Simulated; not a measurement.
# ErB2Co3, r2SCAN: a self-consistent calculation at fixed positions

Program: an electronic-structure code (development build), plane waves with its own PAW datasets. The cell is a known structure type with other elements put in, at an estimated volume. It was generated, and needn't be a real material.

## Input

Lengths are in Å, energies in eV and positions fractional. Keys for the starting density, mixing and convergence are left out.

```yaml
crystal:
  lattice:
    - [2.4914639, 4.3153388, 0.0]
    - [-2.4914639, 4.3153388, 0.0]
    - [0.0, 0.0, 3.01411709]
  atoms:
    - { symbol: Er, position: [0.0, 0.0, 0.0] }
    - { symbol: B, position: [0.3333, 0.3334, 0.0] }
    - { symbol: B, position: [0.6666, 0.6667, 0.0] }
    - { symbol: Co, position: [0.5, 0.5, 0.5] }
    - { symbol: Co, position: [0.5, 0.0, 0.5] }
    - { symbol: Co, position: [0.0, 0.5, 0.5] }
kpoints:
  mp_grid: { grid: [4, 4, 6], shift: [0.0, 0.0, 0.0] }
magnetization:
  spin_polarized: false
scf:
  occupations: { method: fermi_dirac, width: 0.1213 }
  lower_state_search: standard
hamiltonian:
  pseudopotentials: { kind: paw }
  xc: r2scan
basis:
  ecutwfc: 500
```

## Result

- Free energy: -27806.5486 eV per cell, -4634.4248 eV per atom (its zero depends on the PAW datasets)
- Energy extrapolated to zero smearing: -27806.2453 eV per cell
- Valence electrons: 79
- k-points at the start of the run: 28
- Spin: not polarised

Electrons near each atom are the smooth valence density's integral over a sphere (radii in Å: Er 1.40, B 1.15, Co 1.39). The spheres may overlap, only waves up to 11 Å⁻¹ are summed, and the values aren't ionic charges.

| Atom | Electrons |
|---|---|
| Er 1 | 20.07 |
| B 2 | 3.04 |
| B 3 | 3.04 |
| Co 4 | 17.42 |
| Co 5 | 17.42 |
| Co 6 | 17.42 |

Long-wave Fourier components of the smooth valence density, as its integral over the cell times exp(-iG·r), in electrons:

| h k l | d, Å | Re | Im |
|---|---|---|---|
| 0 1 0 | 4.315 | 0.91 | 0.00 |
| 1 0 0 | 4.315 | 0.91 | 0.00 |
| 1 1 0 | 4.315 | 0.91 | 0.00 |
| 0 0 1 | 3.014 | -20.7 | 0.00 |
| 1 -1 0 | 2.491 | 3.11 | 0.00 |
| 1 2 0 | 2.491 | 3.11 | 0.00 |
| 2 1 0 | 2.491 | 3.11 | 0.00 |
| 0 1 1 | 2.471 | 22.9 | 0.00 |
| 0 1 -1 | 2.471 | 22.9 | 0.00 |
| 1 0 1 | 2.471 | 22.9 | 0.00 |
| 1 0 -1 | 2.471 | 22.9 | 0.00 |
| 1 1 1 | 2.471 | 22.9 | 0.00 |
| 1 1 -1 | 2.471 | 22.9 | 0.00 |
| 0 2 0 | 2.158 | 40.9 | 0.00 |

This state isn't known to be the ground state.
